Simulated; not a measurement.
# In8Er4Ni4, a composed functional: a self-consistent calculation at fixed positions

Program: an electronic-structure code (development build), plane waves with its own PAW datasets. The cell is a known structure type with other elements put in, at an estimated volume. It was generated, and needn't be a real material.

## Input

Lengths are in Å, energies in eV and positions fractional. Keys for the starting density, mixing and convergence are left out.

```yaml
crystal:
  lattice:
    - [0.0, 0.0, 9.270714]
    - [4.403956, 0.0, 0.0]
    - [2.201978, 8.290661, -4.635357]
  atoms:
    - { symbol: In, position: [0.588, 0.412, 0.176] }
    - { symbol: In, position: [0.412, 0.588, 0.824] }
    - { symbol: Er, position: [0.7171, 0.7829, 0.4342] }
    - { symbol: Er, position: [0.2829, 0.2171, 0.5658] }
    - { symbol: In, position: [0.6412, 0.2064, 0.5872] }
    - { symbol: In, position: [0.054, 0.7936, 0.4128] }
    - { symbol: In, position: [0.3588, 0.7936, 0.4128] }
    - { symbol: In, position: [0.946, 0.2064, 0.5872] }
    - { symbol: Ni, position: [0.3905, 0.3566, 0.2868] }
    - { symbol: Ni, position: [0.1037, 0.6434, 0.7132] }
    - { symbol: Ni, position: [0.6095, 0.6434, 0.7132] }
    - { symbol: Ni, position: [0.8963, 0.3566, 0.2868] }
    - { symbol: In, position: [0.0707, 0.4293, 0.1414] }
    - { symbol: In, position: [0.9293, 0.5707, 0.8586] }
    - { symbol: Er, position: [0.268, 0.0, 0.0] }
    - { symbol: Er, position: [0.732, 0.0, 0.0] }
kpoints:
  mp_grid: { grid: [3, 4, 2], shift: [0.5, 0.5, 0.5] }
magnetization:
  spin_polarized: false
scf:
  occupations: { method: gaussian, width: 0.0309 }
  lower_state_search: "off"
hamiltonian:
  pseudopotentials: { kind: paw }
  xc:
    exchange: { pbe: { weight: 1.0, kappa: 0.575, mu: 0.1318 } }
    correlation: { pbe: { weight: 1.0, beta: 0.0744 } }
basis:
  ecutwfc: 420
```

## Result

- Free energy: -115201.1910 eV per cell, -7200.0744 eV per atom (its zero depends on the PAW datasets)
- Energy extrapolated to zero smearing: -115201.1460 eV per cell
- Valence electrons: 264
- k-points at the start of the run: 12
- Spin: not polarised

Electrons near each atom are the smooth valence density's integral over a sphere (radii in Å: In 1.40, Er 1.40, Ni 1.38). The spheres may overlap, only waves up to 11 Å⁻¹ are summed, and the values aren't ionic charges.

| Atom | Electrons |
|---|---|
| In 1 | 11.65 |
| In 2 | 11.65 |
| Er 3 | 20.12 |
| Er 4 | 20.12 |
| In 5 | 11.73 |
| In 6 | 11.73 |
| In 7 | 11.73 |
| In 8 | 11.73 |
| Ni 9 | 17.66 |
| Ni 10 | 17.66 |
| Ni 11 | 17.66 |
| Ni 12 | 17.66 |
| In 13 | 11.73 |
| In 14 | 11.73 |
| Er 15 | 19.89 |
| Er 16 | 19.89 |

Long-wave Fourier components of the smooth valence density, as its integral over the cell times exp(-iG·r), in electrons:

| h k l | d, Å | Re | Im |
|---|---|---|---|
| 0 0 1 | 8.291 | -27.5 | 0.00 |
| 1 0 0 | 8.092 | -3.62 | 0.00 |
| 1 0 -1 | 8.092 | -3.62 | 0.00 |
| 1 0 1 | 4.747 | 5.36 | 0.00 |
| 1 0 -2 | 4.747 | 5.37 | 0.00 |
| 2 0 -1 | 4.635 | -35.8 | 0.00 |
| 0 1 0 | 4.256 | -20.2 | 0.00 |
| 0 1 1 | 4.256 | -20.2 | 0.00 |
| 0 0 2 | 4.145 | 4.57 | 0.00 |
| 2 0 0 | 4.046 | -19.4 | 0.00 |
| 2 0 -2 | 4.046 | -19.4 | 0.00 |
| 1 1 0 | 3.978 | -17.4 | 0.00 |
| 1 -1 -1 | 3.978 | -17.4 | 0.00 |
| 1 1 1 | 3.587 | 5.83 | 0.00 |

This state isn't known to be the ground state.
